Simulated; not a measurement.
# Tb2O2Te, r2SCAN with spin-orbit coupling: a self-consistent calculation at fixed positions

Program: an electronic-structure code (development build), plane waves with its own PAW datasets. The cell is a known structure type with other elements put in, at an estimated volume. It was generated, and needn't be a real material.

## Input

Lengths are in Å, energies in eV and positions fractional. Keys for the starting density, mixing and convergence are left out.

```yaml
crystal:
  lattice:
    - [0.0, 3.931868, 0.0]
    - [3.931868, 0.0, 0.0]
    - [1.965934, 1.965934, -6.231937]
  atoms:
    - { symbol: Tb, position: [0.34094, 0.34094, 0.31812], spin: 6, spin_axis: [0.0, 1.0, 0.0] }
    - { symbol: Tb, position: [0.65906, 0.65906, 0.68188], spin: 6, spin_axis: [0.0, 1.0, 0.0] }
    - { symbol: O, position: [0.25, 0.75, 0.5] }
    - { symbol: O, position: [0.75, 0.25, 0.5] }
    - { symbol: Te, position: [0.0, 0.0, 0.0] }
kpoints:
  mp_grid: { grid: [5, 5, 3], shift: [0.0, 0.0, 0.0] }
magnetization:
  noncollinear: true
  spin_orbit: true
scf:
  occupations: { method: fermi_dirac }
hamiltonian:
  pseudopotentials: { kind: paw_fr }
  xc: r2scan
basis:
  ecutwfc: 500
```

## Result

- Free energy: -28006.0184 eV per cell, -5601.2037 eV per atom (its zero depends on the PAW datasets)
- Energy extrapolated to zero smearing: -28006.0117 eV per cell
- Valence electrons: 66
- k-points at the start of the run: 38
- Spin: spinor wavefunctions
- Total spin moment of the cell: about (0.0, 11.9, 0.0) μB

Electrons near each atom are the smooth valence density's integral over a sphere (radii in Å: Tb 1.40, O 0.95, Te 1.40). The spheres may overlap, only waves up to 11 Å⁻¹ are summed, and the values aren't ionic charges. The spin moments are the program's own, under a smooth weight round each atom that overlaps its neighbours', so an atom can show some of a neighbour's spin and they needn't add up to the total.

| Atom | Electrons | Spin moment (x, y, z), μB |
|---|---|---|
| Tb 1 | 16.77 | 0.00, 5.73, 0.00 |
| Tb 2 | 16.77 | 0.00, 5.73, 0.00 |
| O 3 | 5.78 | 0.00, 0.20, 0.00 |
| O 4 | 5.78 | 0.00, 0.20, 0.00 |
| Te 5 | 14.26 | 0.00, 0.00, 0.00 |

Long-wave Fourier components of the smooth valence density, as its integral over the cell times exp(-iG·r), in electrons:

| h k l | d, Å | Re | Im |
|---|---|---|---|
| 0 0 1 | 6.232 | -11.1 | 0.00 |
| 0 1 0 | 3.750 | -3.13 | 0.00 |
| 0 1 1 | 3.750 | -3.13 | 0.00 |
| 1 0 0 | 3.750 | -3.13 | 0.00 |
| 1 0 1 | 3.750 | -3.13 | 0.00 |
| 0 0 2 | 3.116 | 3.61 | 0.00 |
| 0 1 2 | 2.856 | 31.0 | 0.00 |
| 0 1 -1 | 2.856 | 31.0 | 0.00 |
| 1 0 2 | 2.856 | 31.0 | 0.00 |
| 1 0 -1 | 2.856 | 31.0 | 0.00 |
| 1 1 1 | 2.780 | 21.7 | 0.00 |
| 1 -1 0 | 2.780 | 21.7 | 0.00 |
| 1 1 0 | 2.539 | 7.72 | 0.00 |
| 1 1 2 | 2.539 | 7.74 | 0.00 |

A later search on this cell and these settings reached a state 1.5 meV per atom lower, so the state above isn't the ground state. An open f shell has many self-consistent states, and a run often ends in a higher one.
